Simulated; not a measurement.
# Pb3Gd, r2SCANh: a self-consistent calculation at fixed positions

Program: an electronic-structure code (development build), plane waves with its own PAW datasets. The cell is a known structure type with other elements put in, then strained and with its atoms displaced. It was generated, and needn't be a real material.

## Input

Lengths are in Å, energies in eV and positions fractional. Keys for the starting density, mixing and convergence are left out.

```yaml
crystal:
  lattice:
    - [4.899909, -0.063207, 0.007616]
    - [-0.063207, 4.903092, 0.039064]
    - [0.007616, 0.039064, 4.96755]
  atoms:
    - { symbol: Pb, position: [0.936969, 0.419941, 0.469409] }
    - { symbol: Pb, position: [0.445845, 0.00049, 0.529515] }
    - { symbol: Pb, position: [0.468732, 0.545161, 0.00389] }
    - { symbol: Gd, position: [0.005317, 0.030282, 0.932439], spin: 7.0 }
kpoints:
  mp_grid: { grid: [2, 2, 2], shift: [0, 0, 0] }
magnetization:
  spin_polarized: true
scf:
  occupations: { method: fermi_dirac, width: 0.1314 }
hamiltonian:
  pseudopotentials: { kind: paw }
  xc: r2scanh
basis:
  ecutwfc: 500
```

## Result

The hybrid ran on the mesh above. Its free energy and density were then corrected to a 4×4×4 mesh, by adding the change that an r2SCAN run showed between the two meshes.

- Free energy: -45105.6676 eV per cell, -11276.4169 eV per atom (its zero depends on the PAW datasets)
- Valence electrons: 60
- k-points at the start of the run: 8
- Spin: collinear
- Total spin moment of the cell: about 7.7 μB

Electrons near each atom are the smooth valence density's integral over a sphere (radii in Å: Pb 1.40, Gd 1.40). The spheres may overlap, only waves up to 11 Å⁻¹ are summed, and the values aren't ionic charges. The spin moments are the program's own, from other spheres that don't overlap.

| Atom | Electrons | Spin moment, μB |
|---|---|---|
| Pb 1 | 12.09 | -0.02 |
| Pb 2 | 12.12 | 0.01 |
| Pb 3 | 12.04 | 0.10 |
| Gd 4 | 15.66 | 7.16 |

Long-wave Fourier components of the smooth valence density, as the integral over the cell of the density times exp(-iG·r), in electrons:

| h k l | d, Å | Re | Im |
|---|---|---|---|
| 0 0 1 | 4.967 | 2.40 | 5.52 |
| 0 1 0 | 4.901 | 4.80 | -4.90 |
| 1 0 0 | 4.899 | 3.25 | -2.05 |
| 0 1 1 | 3.517 | 1.16 | 12.6 |
| 1 -1 0 | 3.510 | 2.33 | 3.83 |
| 1 0 1 | 3.494 | 3.53 | -0.52 |
| 1 0 -1 | 3.482 | 0.89 | -4.49 |
| 0 1 -1 | 3.461 | 0.73 | -3.43 |
| 1 1 0 | 3.421 | 6.21 | -12.8 |
| 1 -1 -1 | 2.879 | 28.9 | 2.29 |
| 1 -1 1 | 2.855 | 28.7 | 10.3 |
| 1 1 1 | 2.835 | 26.8 | 8.49 |
| 1 1 -1 | 2.800 | 25.8 | 1.63 |
| 0 0 2 | 2.483 | 22.6 | 6.17 |

This state isn't known to be the ground state. The atoms' spin moments are those before the correction to the finer mesh.
